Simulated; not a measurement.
# Mo, a composed functional: a self-consistent calculation at fixed positions

Program: an electronic-structure code (development build), plane waves with its own PAW datasets. The system is an isolated atom, molecule or cluster in a periodic box.

## Input

Lengths are in Å, energies in eV and positions fractional. Keys for the starting density, mixing and convergence are left out.

```yaml
crystal:
  lattice:
    - [10.721577, 0.0, 0.0]
    - [0.0, 11.263644, 0.0]
    - [0.0, 0.0, 10.969443]
  atoms:
    - { symbol: Mo, position: [0.5, 0.5, 0.5], spin: 6.0 }
kpoints:
  mp_grid: { grid: [1, 1, 1], shift: [0.0, 0.0, 0.0] }
magnetization:
  spin_polarized: true
scf:
  occupations: { method: methfessel_paxton, width: 0.0143 }
hamiltonian:
  pseudopotentials: { kind: paw }
  xc:
    exchange: { pbe: { weight: 1.0, kappa: 0.807, mu: 0.2458 } }
    correlation: lda
basis:
  ecutwfc: 420
```

## Result

- Free energy: -5014.8996 eV per cell, -5014.8996 eV per atom (its zero depends on the PAW datasets)
- Energy extrapolated to zero smearing: -5014.8996 eV per cell
- Valence electrons: 14
- k-points at the start of the run: 1
- Spin: collinear
- Total spin moment of the cell: about 6.0 μB

Electrons near each atom are the smooth valence density's integral over a sphere (radii in Å: Mo 1.40). The spheres may overlap, only waves up to 11 Å⁻¹ are summed, and the values aren't ionic charges. The spin moments are the program's own, from other spheres that don't overlap.

| Atom | Electrons | Spin moment, μB |
|---|---|---|
| Mo 1 | 12.22 | 6.00 |

Long-wave Fourier components of the smooth valence density, as its integral over the cell times exp(-iG·r), in electrons:

| h k l | d, Å | Re | Im |
|---|---|---|---|
| 0 1 0 | 11.264 | -13.3 | 0.00 |
| 0 0 1 | 10.969 | -13.3 | 0.00 |
| 1 0 0 | 10.722 | -13.2 | 0.00 |
| 0 1 1 | 7.859 | 12.6 | 0.00 |
| 0 1 -1 | 7.859 | 12.6 | 0.00 |
| 1 1 0 | 7.766 | 12.6 | 0.00 |
| 1 -1 0 | 7.766 | 12.6 | 0.00 |
| 1 0 1 | 7.667 | 12.6 | 0.00 |
| 1 0 -1 | 7.667 | 12.6 | 0.00 |
| 1 1 1 | 6.338 | -12.0 | 0.00 |
| 1 1 -1 | 6.338 | -12.0 | 0.00 |
| 1 -1 1 | 6.338 | -12.0 | 0.00 |
| 1 -1 -1 | 6.338 | -12.0 | 0.00 |
| 0 2 0 | 5.632 | 11.5 | 0.00 |

This state isn't known to be the ground state.
